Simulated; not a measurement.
# K2Zn2Si2, r2SCAN: a self-consistent calculation at fixed positions

Program: an electronic-structure code (development build), plane waves with its own PAW datasets. The cell is a known structure type with other elements put in, then strained and with its atoms displaced. It was generated, and needn't be a real material.

## Input

Lengths are in Å, energies in eV and positions fractional. Keys for the starting density, mixing and convergence are left out.

```yaml
crystal:
  lattice:
    - [4.43303, 0.022989, 0.034084]
    - [-2.196606, 3.8917, -0.009844]
    - [0.078829, 0.019222, 10.088844]
  atoms:
    - { symbol: K, position: [0.005169, 0.005606, 0.998082] }
    - { symbol: K, position: [0.97621, 0.990645, 0.496901] }
    - { symbol: Zn, position: [0.342536, 0.672578, 0.745734] }
    - { symbol: Zn, position: [0.678779, 0.329166, 0.254185] }
    - { symbol: Si, position: [0.330522, 0.668295, 0.251841] }
    - { symbol: Si, position: [0.658012, 0.318557, 0.746059] }
kpoints:
  mp_grid: { grid: [5, 5, 2], shift: [0.0, 0.5, 0.5] }
magnetization:
  spin_polarized: false
scf:
  occupations: { method: fermi_dirac }
  lower_state_search: "off"
hamiltonian:
  pseudopotentials: { kind: paw }
  xc: r2scan
basis:
  ecutwfc: 500
```

## Result

- Free energy: -11013.5877 eV per cell, -1835.5980 eV per atom (its zero depends on the PAW datasets)
- Energy extrapolated to zero smearing: -11013.5001 eV per cell
- Valence electrons: 50
- k-points at the start of the run: 25
- Spin: not polarised

Electrons near each atom are the smooth valence density's integral over a sphere (radii in Å: K 1.40, Zn 1.40, Si 1.40). The spheres may overlap, only waves up to 11 Å⁻¹ are summed, and the values aren't ionic charges.

| Atom | Electrons |
|---|---|
| K 1 | 7.82 |
| K 2 | 7.83 |
| Zn 3 | 11.16 |
| Zn 4 | 11.16 |
| Si 5 | 3.02 |
| Si 6 | 3.02 |

Long-wave Fourier components of the smooth valence density, as its integral over the cell times exp(-iG·r), in electrons:

| h k l | d, Å | Re | Im |
|---|---|---|---|
| 0 0 1 | 10.088 | -0.75 | -0.06 |
| 0 0 2 | 5.044 | -12.1 | 0.36 |
| 0 1 0 | 3.903 | 1.55 | 0.12 |
| 1 0 0 | 3.872 | 0.91 | 1.27 |
| 1 -1 0 | 3.838 | 0.09 | 1.20 |
| 0 1 1 | 3.644 | -13.1 | -0.36 |
| 0 1 -1 | 3.636 | 13.6 | -0.71 |
| 1 0 1 | 3.633 | 13.6 | -2.33 |
| 1 -1 1 | 3.601 | -12.4 | 0.40 |
| 1 0 -1 | 3.596 | -12.9 | 0.15 |
| 1 -1 -1 | 3.573 | 13.1 | -1.42 |
| 0 0 3 | 3.363 | 1.58 | -0.12 |
| 1 0 2 | 3.094 | 19.1 | 0.47 |
| 0 1 2 | 3.092 | 20.1 | 0.45 |

This state isn't known to be the ground state.
